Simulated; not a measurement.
# CrF6Rb2Na, r2SCAN +U: a self-consistent calculation at fixed positions

Program: an electronic-structure code (development build), plane waves with its own PAW datasets. The cell is a known structure type with other elements put in, at an estimated volume. It was generated, and needn't be a real material.

## Input

Lengths are in Å, energies in eV and positions fractional. Keys for the starting density, mixing and convergence are left out.

```yaml
crystal:
  lattice:
    - [0.0, 4.19167, 4.19167]
    - [4.19167, 0.0, 4.19167]
    - [4.19167, 4.19167, 0.0]
  atoms:
    - { symbol: Cr, position: [0.0, 0.0, 0.0] }
    - { symbol: F, position: [0.7716, 0.2284, 0.2284] }
    - { symbol: F, position: [0.2284, 0.7716, 0.2284] }
    - { symbol: F, position: [0.2284, 0.7716, 0.7716] }
    - { symbol: F, position: [0.7716, 0.2284, 0.7716] }
    - { symbol: F, position: [0.2284, 0.2284, 0.7716] }
    - { symbol: F, position: [0.7716, 0.7716, 0.2284] }
    - { symbol: Rb, position: [0.25, 0.25, 0.25] }
    - { symbol: Rb, position: [0.75, 0.75, 0.75] }
    - { symbol: Na, position: [0.5, 0.5, 0.5] }
kpoints:
  mp_grid: { grid: [4, 4, 4], shift: [0.0, 0.0, 0.0] }
magnetization:
  spin_polarized: true
scf:
  occupations: { method: methfessel_paxton, width: 0.2349 }
hamiltonian:
  pseudopotentials: { kind: paw }
  xc: r2scan
  hubbard:
    projectors: all-electron-ortho-atomic
    sites: [{ species: Cr, l: d, u_eff: 6.51 }]
    double_counting: amf
basis:
  ecutwfc: 500
```

## Result

- Free energy: -16303.3264 eV per cell, -1630.3326 eV per atom (its zero depends on the PAW datasets)
- Energy extrapolated to zero smearing: -16303.3264 eV per cell
- Valence electrons: 83
- k-points at the start of the run: 36 (the crystal's symmetry wasn't imposed)
- Spin: collinear
- Total spin moment of the cell: about 1.0 μB

Electrons near each atom are the smooth valence density's integral over a sphere (radii in Å: Cr 1.40, F 0.96, Rb 1.40, Na 1.40). The spheres may overlap, only waves up to 11 Å⁻¹ are summed, and the values aren't ionic charges. The spin moments are the program's own, from other spheres that don't overlap.

| Atom | Electrons | Spin moment, μB |
|---|---|---|
| Cr 1 | 14.21 | 0.73 |
| F 2 | 6.77 | 0.05 |
| F 3 | 6.77 | 0.01 |
| F 4 | 6.77 | 0.05 |
| F 5 | 6.77 | 0.01 |
| F 6 | 6.77 | 0.01 |
| F 7 | 6.77 | 0.01 |
| Rb 8 | 7.47 | 0.00 |
| Rb 9 | 7.47 | 0.00 |
| Na 10 | 8.44 | 0.00 |

Eigenvalues of the Hubbard occupation matrices (spin up; spin down):

- Cr 1 3d: 0.07 0.18 0.21 0.98 0.98; 0.09 0.09 0.21 0.24 0.99

Long-wave Fourier components of the smooth valence density, as its integral over the cell times exp(-iG·r), in electrons:

| h k l | d, Å | Re | Im |
|---|---|---|---|
| 0 0 1 | 4.840 | 8.95 | 0.00 |
| 0 1 0 | 4.840 | 8.95 | 0.00 |
| 1 0 0 | 4.840 | 8.95 | 0.00 |
| 1 1 1 | 4.840 | 8.95 | 0.00 |
| 0 1 1 | 4.192 | 19.7 | 0.00 |
| 1 0 1 | 4.192 | 19.7 | 0.00 |
| 1 1 0 | 4.192 | 19.7 | 0.00 |
| 0 1 -1 | 2.964 | 13.7 | 0.00 |
| 1 0 -1 | 2.964 | 13.7 | 0.00 |
| 1 1 2 | 2.964 | 13.7 | 0.00 |
| 1 2 1 | 2.964 | 13.7 | 0.00 |
| 1 -1 0 | 2.964 | 13.7 | 0.00 |
| 2 1 1 | 2.964 | 13.7 | 0.00 |
| 0 1 2 | 2.528 | 0.71 | 0.00 |

This state isn't known to be the ground state.
